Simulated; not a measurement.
# N4Cd4, PBE: a self-consistent calculation at fixed positions

Program: an electronic-structure code (development build), plane waves with its own PAW datasets. The cell is disordered. It was generated, and needn't be a real material.

## Input

Lengths are in Å, energies in eV and positions fractional. Keys for the starting density, mixing and convergence are left out.

```yaml
crystal:
  lattice:
    - [6.179656, -1.223933, 0.296676]
    - [-0.62009, 6.340312, -0.56919]
    - [-0.311673, -0.979466, 4.646569]
  atoms:
    - { symbol: "N", position: [0.301917, 0.673585, 0.312748] }
    - { symbol: "N", position: [0.318941, 0.294085, 0.193142] }
    - { symbol: "N", position: [0.227794, 0.053779, 0.740047] }
    - { symbol: "N", position: [0.752477, 0.058616, 0.523951] }
    - { symbol: Cd, position: [0.543059, 0.930593, 0.981134] }
    - { symbol: Cd, position: [0.576885, 0.411543, 0.711881] }
    - { symbol: Cd, position: [0.858632, 0.467731, 0.22513] }
    - { symbol: Cd, position: [0.124393, 0.432612, 0.703919] }
kpoints:
  mp_grid: { grid: [3, 3, 4], shift: [0.0, 0.5, 0.0] }
magnetization:
  spin_polarized: false
scf:
  occupations: { method: fermi_dirac }
  lower_state_search: "off"
hamiltonian:
  pseudopotentials: { kind: paw }
  xc: pbe
basis:
  ecutwfc: 420
```

## Result

- Free energy: -34537.0991 eV per cell, -4317.1374 eV per atom (its zero depends on the PAW datasets)
- Energy extrapolated to zero smearing: -34536.9982 eV per cell
- Valence electrons: 100
- k-points at the start of the run: 19
- Spin: not polarised

Electrons near each atom are the smooth valence density's integral over a sphere (radii in Å: N 1.02, Cd 1.40). The spheres may overlap, only waves up to 11 Å⁻¹ are summed, and the values aren't ionic charges.

| Atom | Electrons |
|---|---|
| N 1 | 4.20 |
| N 2 | 4.19 |
| N 3 | 4.17 |
| N 4 | 4.23 |
| Cd 5 | 18.41 |
| Cd 6 | 18.56 |
| Cd 7 | 18.56 |
| Cd 8 | 18.51 |

Long-wave Fourier components of the smooth valence density, as its integral over the cell times exp(-iG·r), in electrons:

| h k l | d, Å | Re | Im |
|---|---|---|---|
| 1 0 0 | 6.019 | -11.7 | 5.90 |
| 0 1 0 | 5.853 | -27.1 | -16.1 |
| 1 -1 0 | 5.007 | -21.7 | 4.21 |
| 0 0 1 | 4.552 | 5.61 | 14.4 |
| 0 1 -1 | 4.241 | 3.82 | 11.7 |
| 1 0 -1 | 3.753 | -24.2 | 14.6 |
| 1 -1 1 | 3.748 | -16.7 | 15.6 |
| 1 1 0 | 3.684 | -19.2 | -6.63 |
| 1 0 1 | 3.519 | -1.88 | -6.69 |
| 1 1 -1 | 3.240 | -5.54 | -12.9 |
| 0 1 1 | 3.174 | 23.8 | 5.16 |
| 1 -1 -1 | 3.084 | -2.97 | -9.07 |
| 2 -1 0 | 3.075 | 7.84 | -3.26 |
| 2 0 0 | 3.010 | 5.49 | -14.7 |

This state isn't known to be the ground state.
